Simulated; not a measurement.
# Y2In4P4, PBE: a self-consistent calculation at fixed positions

Program: an electronic-structure code (development build), plane waves with its own PAW datasets. The cell is a known structure type with other elements put in, at an estimated volume. It was generated, and needn't be a real material.

## Input

Lengths are in Å, energies in eV and positions fractional. Keys for the starting density, mixing and convergence are left out.

```yaml
crystal:
  lattice:
    - [4.059705, 0.0, 0.0]
    - [-2.029853, 3.515813, 0.0]
    - [0.0, 0.0, 17.495043]
  atoms:
    - { symbol: "Y", position: [0.0, 0.0, 0.0] }
    - { symbol: "Y", position: [0.0, 0.0, 0.5] }
    - { symbol: In, position: [0.6667, 0.3333, 0.17155] }
    - { symbol: In, position: [0.3334, 0.6667, 0.67155] }
    - { symbol: In, position: [0.6667, 0.3333, 0.32845] }
    - { symbol: In, position: [0.3333, 0.6666, 0.82845] }
    - { symbol: P, position: [0.3333, 0.6667, 0.10706] }
    - { symbol: P, position: [0.6666, 0.3333, 0.60706] }
    - { symbol: P, position: [0.3333, 0.6667, 0.39294] }
    - { symbol: P, position: [0.6667, 0.3334, 0.89294] }
kpoints:
  mp_grid: { grid: [5, 5, 1], shift: [0.0, 0.0, 0.5] }
magnetization:
  spin_polarized: false
scf:
  occupations: { method: gaussian, width: 0.0532 }
  lower_state_search: "off"
hamiltonian:
  pseudopotentials: { kind: paw }
  xc: pbe
basis:
  ecutwfc: 420
```

## Result

- Free energy: -33116.4461 eV per cell, -3311.6446 eV per atom (its zero depends on the PAW datasets)
- Energy extrapolated to zero smearing: -33116.4413 eV per cell
- Valence electrons: 94
- k-points at the start of the run: 9
- Spin: not polarised

Electrons near each atom are the smooth valence density's integral over a sphere (radii in Å: Y 1.40, In 1.40, P 1.39). The spheres may overlap, only waves up to 11 Å⁻¹ are summed, and the values aren't ionic charges.

| Atom | Electrons |
|---|---|
| Y 1 | 8.80 |
| Y 2 | 8.80 |
| In 3 | 11.54 |
| In 4 | 11.54 |
| In 5 | 11.54 |
| In 6 | 11.54 |
| P 7 | 4.57 |
| P 8 | 4.57 |
| P 9 | 4.57 |
| P 10 | 4.57 |

Long-wave Fourier components of the smooth valence density, as its integral over the cell times exp(-iG·r), in electrons:

| h k l | d, Å | Re | Im |
|---|---|---|---|
| 0 0 2 | 8.748 | -2.87 | 0.00 |
| 0 0 4 | 4.374 | -11.8 | 0.00 |
| 0 1 0 | 3.516 | -9.83 | 0.00 |
| 1 0 0 | 3.516 | -9.83 | 0.00 |
| 1 -1 0 | 3.516 | -9.83 | 0.00 |
| 0 1 1 | 3.447 | -20.6 | -0.01 |
| 0 1 -1 | 3.447 | 20.6 | 0.00 |
| 1 0 1 | 3.447 | 20.6 | -0.01 |
| 1 0 -1 | 3.447 | -20.6 | 0.00 |
| 1 -1 1 | 3.447 | -20.6 | 0.01 |
| 1 -1 -1 | 3.447 | 20.6 | -0.01 |
| 0 1 2 | 3.262 | 19.5 | 0.00 |
| 0 1 -2 | 3.262 | 19.5 | 0.01 |
| 1 0 2 | 3.262 | 19.5 | 0.00 |

This state isn't known to be the ground state.
